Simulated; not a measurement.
# MoKRb2F6, PBE: a self-consistent calculation at fixed positions

Program: an electronic-structure code (development build), plane waves with its own PAW datasets. The cell is strained, with displaced atoms. It was generated, and needn't be a real material.

## Input

Lengths are in Å, energies in eV and positions fractional. Keys for the starting density, mixing and convergence are left out.

```yaml
crystal:
  lattice:
    - [0.037165, 4.488205, 4.457324]
    - [4.360268, 0.107312, 4.387177]
    - [4.448191, 4.505982, 0.019388]
  atoms:
    - { symbol: Mo, position: [0.999425, 0.020303, 0.971819] }
    - { symbol: K, position: [0.478232, 0.524828, 0.496263] }
    - { symbol: Rb, position: [0.255158, 0.242665, 0.293338] }
    - { symbol: Rb, position: [0.762878, 0.72212, 0.768302] }
    - { symbol: F, position: [0.770577, 0.219771, 0.247072] }
    - { symbol: F, position: [0.224248, 0.758058, 0.2235] }
    - { symbol: F, position: [0.211889, 0.753151, 0.772754] }
    - { symbol: F, position: [0.794056, 0.228603, 0.75931] }
    - { symbol: F, position: [0.232013, 0.260526, 0.734613] }
    - { symbol: F, position: [0.785012, 0.785039, 0.21466] }
kpoints:
  mp_grid: { grid: [4, 4, 4], shift: [0.5, 0.0, 0.0] }
magnetization:
  spin_polarized: false
scf:
  occupations: { method: cold, width: 0.0532 }
  lower_state_search: "off"
hamiltonian:
  pseudopotentials: { kind: paw }
  xc: pbe
basis:
  ecutwfc: 420
```

## Result

- Free energy: -17885.6208 eV per cell, -1788.5621 eV per atom (its zero depends on the PAW datasets)
- Energy extrapolated to zero smearing: -17885.6141 eV per cell
- Valence electrons: 83
- k-points at the start of the run: 32
- Spin: not polarised

Electrons near each atom are the smooth valence density's integral over a sphere (radii in Å: Mo 1.40, K 1.40, Rb 1.40, F 0.96). The spheres may overlap, only waves up to 11 Å⁻¹ are summed, and the values aren't ionic charges.

| Atom | Electrons |
|---|---|
| Mo 1 | 13.08 |
| K 2 | 8.08 |
| Rb 3 | 7.46 |
| Rb 4 | 7.46 |
| F 5 | 6.70 |
| F 6 | 6.71 |
| F 7 | 6.73 |
| F 8 | 6.78 |
| F 9 | 6.73 |
| F 10 | 6.73 |

Long-wave Fourier components of the smooth valence density, as its integral over the cell times exp(-iG·r), in electrons:

| h k l | d, Å | Re | Im |
|---|---|---|---|
| 1 1 1 | 5.158 | 10.9 | 0.27 |
| 0 0 1 | 5.129 | 5.98 | 2.03 |
| 1 0 0 | 5.101 | 11.6 | -1.15 |
| 0 1 0 | 4.994 | 6.50 | -0.33 |
| 1 0 1 | 4.441 | 18.3 | 7.18 |
| 1 1 0 | 4.412 | 17.8 | 1.94 |
| 0 1 1 | 4.384 | 17.7 | 1.76 |
| 1 1 2 | 3.166 | 10.8 | -0.65 |
| 2 1 1 | 3.163 | 12.3 | 2.09 |
| 1 0 -1 | 3.128 | 11.3 | 0.20 |
| 0 1 -1 | 3.098 | 10.5 | 4.37 |
| 1 2 1 | 3.091 | 10.9 | -0.61 |
| 1 -1 0 | 3.076 | 11.0 | 3.48 |
| 2 1 2 | 2.707 | -2.72 | 1.32 |

This state isn't known to be the ground state.
